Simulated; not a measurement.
# MgPbLi2, a composed functional: a self-consistent calculation at fixed positions

Program: an electronic-structure code (development build), plane waves with its own PAW datasets. The cell is strained, with displaced atoms. It was generated, and needn't be a real material.

## Input

Lengths are in Å, energies in eV and positions fractional. Keys for the starting density, mixing and convergence are left out.

```yaml
crystal:
  lattice:
    - [-0.028667, 3.345589, 3.399375]
    - [3.314727, -0.093854, 3.464563]
    - [3.235734, 3.331784, -0.014861]
  atoms:
    - { symbol: Mg, position: [0.001035, 0.001108, 0.06171] }
    - { symbol: Pb, position: [0.522133, 0.470203, 0.476987] }
    - { symbol: Li, position: [0.18307, 0.253866, 0.290439] }
    - { symbol: Li, position: [0.774646, 0.779354, 0.714486] }
kpoints:
  mp_grid: { grid: [5, 5, 5], shift: [0.5, 0.0, 0.5] }
magnetization:
  spin_polarized: false
scf:
  occupations: { method: fermi_dirac, width: 0.0612 }
  lower_state_search: "off"
hamiltonian:
  pseudopotentials: { kind: paw }
  xc: { exchange: pbe, correlation: pbe }
basis:
  ecutwfc: 420
```

## Result

- Free energy: -14240.1646 eV per cell, -3560.0412 eV per atom (its zero depends on the PAW datasets)
- Energy extrapolated to zero smearing: -14240.1555 eV per cell
- Valence electrons: 30
- k-points at the start of the run: 63
- Spin: not polarised

Electrons near each atom are the smooth valence density's integral over a sphere (radii in Å: Mg 1.40, Pb 1.40, Li 1.40). The spheres may overlap, only waves up to 11 Å⁻¹ are summed, and the values aren't ionic charges.

| Atom | Electrons |
|---|---|
| Mg 1 | 8.89 |
| Pb 2 | 12.17 |
| Li 3 | 2.83 |
| Li 4 | 2.79 |

Long-wave Fourier components of the smooth valence density, as the integral over the cell of the density times exp(-iG·r), in electrons:

| h k l | d, Å | Re | Im |
|---|---|---|---|
| 0 1 0 | 3.983 | -1.20 | -1.88 |
| 1 0 0 | 3.884 | -0.29 | 1.42 |
| 0 0 1 | 3.858 | -3.10 | -4.32 |
| 1 1 1 | 3.838 | -2.56 | -4.87 |
| 1 1 0 | 3.438 | 12.3 | 0.20 |
| 1 0 1 | 3.384 | 11.3 | -3.30 |
| 0 1 1 | 3.288 | 10.7 | 0.29 |
| 0 1 -1 | 2.440 | 14.8 | 2.36 |
| 1 -1 0 | 2.397 | 14.7 | -1.03 |
| 1 2 1 | 2.394 | 14.2 | -0.75 |
| 2 1 1 | 2.384 | 14.3 | -1.82 |
| 1 0 -1 | 2.360 | 13.8 | 1.23 |
| 1 1 2 | 2.321 | 12.6 | -2.67 |
| 1 2 0 | 2.090 | 0.18 | -1.09 |

This state isn't known to be the ground state.
